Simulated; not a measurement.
# Si2Cu2Ho2, r2SCAN: a self-consistent calculation at fixed positions

Program: an electronic-structure code (development build), plane waves with its own PAW datasets. The cell is a crystal's, with a point defect. It was generated, and needn't be a real material.

## Input

Lengths are in Å, energies in eV and positions fractional. Keys for the starting density, mixing and convergence are left out.

```yaml
crystal:
  lattice:
    - [4.046586, -0.002183, 0.074813]
    - [-2.025184, 3.577492, -0.130556]
    - [0.133007, -0.191225, 7.560339]
  atoms:
    - { symbol: Si, position: [0.302629, 0.610597, 0.219326] }
    - { symbol: Cu, position: [0.711242, 0.374943, 0.751909] }
    - { symbol: Si, position: [0.341458, 0.69153, 0.736663] }
    - { symbol: Cu, position: [0.596292, 0.321209, 0.255359] }
    - { symbol: Ho, position: [0.976576, 0.9792, 0.980077] }
    - { symbol: Ho, position: [0.925624, 0.968324, 0.478056] }
kpoints:
  mp_grid: { grid: [5, 5, 3], shift: [0.5, 0.5, 0.5] }
magnetization:
  spin_polarized: false
scf:
  occupations: { method: fermi_dirac }
  lower_state_search: standard
hamiltonian:
  pseudopotentials: { kind: paw }
  xc: r2scan
basis:
  ecutwfc: 500
```

## Result

- Free energy: -37199.2226 eV per cell, -6199.8704 eV per atom (its zero depends on the PAW datasets)
- Energy extrapolated to zero smearing: -37198.8398 eV per cell
- Valence electrons: 88
- k-points at the start of the run: 38
- Spin: not polarised

Electrons near each atom are the smooth valence density's integral over a sphere (radii in Å: Si 1.40, Cu 1.40, Ho 1.40). The spheres may overlap, only waves up to 11 Å⁻¹ are summed, and the values aren't ionic charges.

| Atom | Electrons |
|---|---|
| Si 1 | 3.69 |
| Cu 2 | 18.92 |
| Si 3 | 3.56 |
| Cu 4 | 18.95 |
| Ho 5 | 18.98 |
| Ho 6 | 18.91 |

Long-wave Fourier components of the smooth valence density, as the integral over the cell of the density times exp(-iG·r), in electrons:

| h k l | d, Å | Re | Im |
|---|---|---|---|
| 0 0 1 | 7.549 | 0.01 | -0.19 |
| 0 0 2 | 3.775 | -5.49 | 8.54 |
| 0 1 0 | 3.573 | 9.94 | -17.5 |
| 1 0 0 | 3.520 | 10.1 | 30.0 |
| 1 -1 0 | 3.519 | 17.4 | -21.6 |
| 0 1 -1 | 3.296 | 3.38 | 3.16 |
| 1 -1 1 | 3.261 | -0.84 | -8.95 |
| 1 0 1 | 3.198 | -3.83 | 3.94 |
| 1 0 -1 | 3.183 | 7.31 | -13.0 |
| 0 1 1 | 3.167 | -3.07 | -4.28 |
| 1 -1 -1 | 3.123 | 1.77 | 2.85 |
| 0 1 -2 | 2.664 | 39.7 | 18.9 |
| 1 -1 2 | 2.650 | 33.9 | 33.6 |
| 1 0 2 | 2.582 | 33.7 | -7.59 |

This state isn't known to be the ground state. Spin polarisation was switched off, and a magnetic state may lie much lower.
